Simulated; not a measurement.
# O12B4Tl11, PBEsol: a self-consistent calculation at fixed positions

Program: an electronic-structure code (development build), plane waves with its own PAW datasets. The cell is a crystal's, with a point defect. It was generated, and needn't be a real material.

## Input

Lengths are in Å, energies in eV and positions fractional. Keys for the starting density, mixing and convergence are left out.

```yaml
crystal:
  lattice:
    - [9.292338, 0.047657, -0.054212]
    - [-4.626962, 8.016073, 3.764422]
    - [-0.044129, -0.118717, 7.727236]
  atoms:
    - { symbol: O, position: [0.570303, 0.164526, 0.040692] }
    - { symbol: O, position: [0.573238, 0.161363, 0.54085] }
    - { symbol: O, position: [0.415597, 0.558401, 0.106099] }
    - { symbol: O, position: [0.40894, 0.573714, 0.600898] }
    - { symbol: O, position: [0.85739, 0.429848, 0.420863] }
    - { symbol: O, position: [0.835074, 0.408328, 0.920809] }
    - { symbol: O, position: [0.423503, 0.856655, 0.458604] }
    - { symbol: O, position: [0.433096, 0.839477, 0.947197] }
    - { symbol: O, position: [0.589808, 0.451888, 0.390749] }
    - { symbol: O, position: [0.596329, 0.433969, 0.908949] }
    - { symbol: O, position: [0.16325, 0.607097, 0.06559] }
    - { symbol: O, position: [0.179277, 0.584556, 0.578455] }
    - { symbol: B, position: [0.676504, 0.346321, 0.448292] }
    - { symbol: B, position: [0.658359, 0.330795, 0.940385] }
    - { symbol: B, position: [0.3206, 0.654249, 0.046383] }
    - { symbol: B, position: [0.338736, 0.687525, 0.519731] }
    - { symbol: Tl, position: [0.290367, 0.361605, 0.436211] }
    - { symbol: Tl, position: [0.280361, 0.338421, 0.950562] }
    - { symbol: Tl, position: [0.942613, 0.295421, 0.22505] }
    - { symbol: Tl, position: [0.934744, 0.292513, 0.735371] }
    - { symbol: Tl, position: [0.643687, 0.952828, 0.147303] }
    - { symbol: Tl, position: [0.659911, 0.949701, 0.674033] }
    - { symbol: Tl, position: [0.701198, 0.642198, 0.055851] }
    - { symbol: Tl, position: [0.699506, 0.654429, 0.559554] }
    - { symbol: Tl, position: [0.05678, 0.706771, 0.271811] }
    - { symbol: Tl, position: [0.053477, 0.699556, 0.74976] }
    - { symbol: Tl, position: [0.38263, 0.066212, 0.866096] }
kpoints:
  mp_grid: { grid: [3, 3, 3], shift: [0.0, 0.5, 0.0] }
magnetization:
  spin_polarized: false
scf:
  occupations: { method: fermi_dirac, width: 0.0796 }
  lower_state_search: "off"
hamiltonian:
  pseudopotentials: { kind: paw }
  xc: pbesol
total_charge: -1
basis:
  ecutwfc: 420
```

## Result

- Free energy: -131589.4921 eV per cell, -4873.6849 eV per atom (its zero depends on the PAW datasets)
- Energy extrapolated to zero smearing: -131589.4921 eV per cell
- Valence electrons: 228
- k-points at the start of the run: 14
- Spin: not polarised

Electrons near each atom are the smooth valence density's integral over a sphere (radii in Å: O 0.95, B 1.15, Tl 1.40). The spheres may overlap, only waves up to 11 Å⁻¹ are summed, and the values aren't ionic charges.

| Atom | Electrons |
|---|---|
| O 1 | 5.82 |
| O 2 | 5.63 |
| O 3 | 5.66 |
| O 4 | 5.66 |
| O 5 | 5.71 |
| O 6 | 5.73 |
| O 7 | 5.72 |
| O 8 | 5.68 |
| O 9 | 5.64 |
| O 10 | 5.80 |
| O 11 | 5.84 |
| O 12 | 5.83 |
| B 13 | 3.96 |
| B 14 | 5.32 |
| B 15 | 4.64 |
| B 16 | 5.19 |
| Tl 17 | 11.18 |
| Tl 18 | 11.14 |
| Tl 19 | 11.16 |
| Tl 20 | 11.18 |
| Tl 21 | 11.19 |
| Tl 22 | 11.17 |
| Tl 23 | 11.22 |
| Tl 24 | 11.19 |
| Tl 25 | 11.21 |
| Tl 26 | 11.18 |
| Tl 27 | 11.25 |

Long-wave Fourier components of the smooth valence density, as its integral over the cell times exp(-iG·r), in electrons:

| h k l | d, Å | Re | Im |
|---|---|---|---|
| 0 1 0 | 8.096 | -41.3 | 3.38 |
| 1 0 0 | 8.094 | -24.5 | 11.1 |
| 1 -1 0 | 8.024 | -29.2 | 12.2 |
| 0 0 1 | 7.057 | 8.82 | 8.87 |
| 0 1 1 | 6.889 | 11.0 | 2.62 |
| 1 -1 -1 | 5.973 | -8.22 | -1.90 |
| 1 0 1 | 5.907 | -4.36 | -7.61 |
| 1 0 -1 | 4.878 | -8.70 | 2.80 |
| 1 -1 1 | 4.812 | 2.52 | -10.6 |
| 1 -2 -1 | 4.739 | -5.98 | -7.36 |
| 1 1 1 | 4.733 | -4.55 | -11.0 |
| 1 1 0 | 4.687 | -19.5 | 6.55 |
| 1 -2 0 | 4.647 | -32.4 | 9.23 |
| 2 -1 0 | 4.646 | -17.2 | -5.54 |

This state isn't known to be the ground state.
